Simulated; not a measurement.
# Ga2SiAg3Er3, PBE: a self-consistent calculation at fixed positions

Program: an electronic-structure code (development build), plane waves with its own PAW datasets. The cell is a slab in vacuum. It was generated, and needn't be a real material.

## Input

Lengths are in Å, energies in eV and positions fractional. Keys for the starting density, mixing and convergence are left out.

```yaml
crystal:
  lattice:
    - [4.165717, 0.0, 0.0]
    - [-0.377812, 6.796048, 0.0]
    - [0.0, 0.0, 17.796824]
  atoms:
    - { symbol: Ga, position: [0.013548, 0.555529, 0.070274] }
    - { symbol: Ga, position: [0.043647, 0.029414, 0.181565] }
    - { symbol: Si, position: [0.540243, 0.527684, 0.310231] }
    - { symbol: Ag, position: [0.028287, 0.921787, 0.046871] }
    - { symbol: Ag, position: [0.033922, 0.400886, 0.222393] }
    - { symbol: Ag, position: [0.048754, 0.784789, 0.313629] }
    - { symbol: Er, position: [0.529658, 0.758818, 0.148932] }
    - { symbol: Er, position: [0.51069, 0.270921, 0.105756] }
    - { symbol: Er, position: [0.598249, 0.107856, 0.30271] }
kpoints:
  mp_grid: { grid: [4, 3, 1], shift: [0.0, 0.0, 0.0] }
magnetization:
  spin_polarized: false
scf:
  occupations: { method: fermi_dirac }
  lower_state_search: "off"
hamiltonian:
  pseudopotentials: { kind: paw }
  xc: pbe
basis:
  ecutwfc: 420
```

## Result

- Free energy: -67231.0411 eV per cell, -7470.1157 eV per atom (its zero depends on the PAW datasets)
- Energy extrapolated to zero smearing: -67230.1900 eV per cell
- Valence electrons: 153
- k-points at the start of the run: 7
- Spin: not polarised

Electrons near each atom are the smooth valence density's integral over a sphere (radii in Å: Ga 1.40, Si 1.40, Ag 1.40, Er 1.40). The spheres may overlap, only waves up to 11 Å⁻¹ are summed, and the values aren't ionic charges.

| Atom | Electrons |
|---|---|
| Ga 1 | 12.06 |
| Ga 2 | 12.29 |
| Si 3 | 3.03 |
| Ag 4 | 18.15 |
| Ag 5 | 18.17 |
| Ag 6 | 18.04 |
| Er 7 | 20.09 |
| Er 8 | 20.04 |
| Er 9 | 20.00 |

Long-wave Fourier components of the smooth valence density, as its integral over the cell times exp(-iG·r), in electrons:

| h k l | d, Å | Re | Im |
|---|---|---|---|
| 0 0 1 | 17.797 | 52.3 | -113 |
| 0 0 2 | 8.898 | -34.9 | -47.0 |
| 0 1 0 | 6.796 | 16.2 | 5.30 |
| 0 1 1 | 6.349 | 0.65 | -8.43 |
| 0 1 -1 | 6.349 | -0.05 | 13.1 |
| 0 0 3 | 5.932 | 2.20 | -12.4 |
| 0 1 2 | 5.401 | -4.94 | 14.4 |
| 0 1 -2 | 5.401 | -0.10 | -0.01 |
| 0 1 3 | 4.469 | 22.9 | 8.84 |
| 0 1 -3 | 4.469 | 6.92 | 6.84 |
| 0 0 4 | 4.449 | -12.1 | -37.5 |
| 1 0 0 | 4.159 | 14.7 | 0.63 |
| 1 0 1 | 4.050 | 8.60 | -10.5 |
| 1 0 -1 | 4.050 | 4.52 | 2.66 |

This state isn't known to be the ground state.
